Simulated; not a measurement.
# Sr2Cd2, PBE: a self-consistent calculation at fixed positions

Program: an electronic-structure code (development build), plane waves with its own PAW datasets. The cell is strained, with displaced atoms. It was generated, and needn't be a real material.

## Input

Lengths are in Å, energies in eV and positions fractional. Keys for the starting density, mixing and convergence are left out.

```yaml
crystal:
  lattice:
    - [3.895376, -0.044959, -3.870538]
    - [-0.026396, 3.902564, 0.018563]
    - [3.846798, -0.007834, 3.82196]
  atoms:
    - { symbol: Sr, position: [0.998641, 0.442734, 0.541789] }
    - { symbol: Sr, position: [0.453699, 0.545627, 0.039981] }
    - { symbol: Cd, position: [0.906875, 0.995517, 0.974357] }
    - { symbol: Cd, position: [0.407495, 0.062015, 0.49179] }
kpoints:
  mp_grid: { grid: [4, 5, 4], shift: [0.0, 0.0, 0.0] }
magnetization:
  spin_polarized: false
scf:
  occupations: { method: fermi_dirac }
  lower_state_search: "off"
hamiltonian:
  pseudopotentials: { kind: paw }
  xc: pbe
basis:
  ecutwfc: 420
```

## Result

- Free energy: -23597.3969 eV per cell, -5899.3492 eV per atom (its zero depends on the PAW datasets)
- Energy extrapolated to zero smearing: -23597.3531 eV per cell
- Valence electrons: 60
- k-points at the start of the run: 42
- Spin: not polarised

Electrons near each atom are the smooth valence density's integral over a sphere (radii in Å: Sr 1.40, Cd 1.40). The spheres may overlap, only waves up to 11 Å⁻¹ are summed, and the values aren't ionic charges.

| Atom | Electrons |
|---|---|
| Sr 1 | 8.16 |
| Sr 2 | 8.10 |
| Cd 3 | 18.80 |
| Cd 4 | 18.85 |

Long-wave Fourier components of the smooth valence density, as its integral over the cell times exp(-iG·r), in electrons:

| h k l | d, Å | Re | Im |
|---|---|---|---|
| 1 0 0 | 5.491 | 0.28 | -2.06 |
| 0 0 1 | 5.423 | -0.18 | 2.00 |
| 0 1 0 | 3.902 | 18.7 | -5.92 |
| 1 0 1 | 3.871 | 12.2 | 21.1 |
| 1 0 -1 | 3.846 | 16.8 | 9.60 |
| 1 -1 0 | 3.205 | 3.50 | 0.19 |
| 0 1 -1 | 3.171 | 0.34 | 7.14 |
| 0 1 1 | 3.163 | 1.20 | 10.2 |
| 1 1 0 | 3.156 | -1.93 | 3.59 |
| 1 -1 1 | 2.767 | 23.4 | 18.1 |
| 1 -1 -1 | 2.752 | 26.1 | 17.6 |
| 2 0 0 | 2.745 | 17.4 | 25.5 |
| 1 1 1 | 2.730 | 29.1 | 11.2 |
| 1 1 -1 | 2.726 | 30.9 | 10.6 |

This state isn't known to be the ground state.
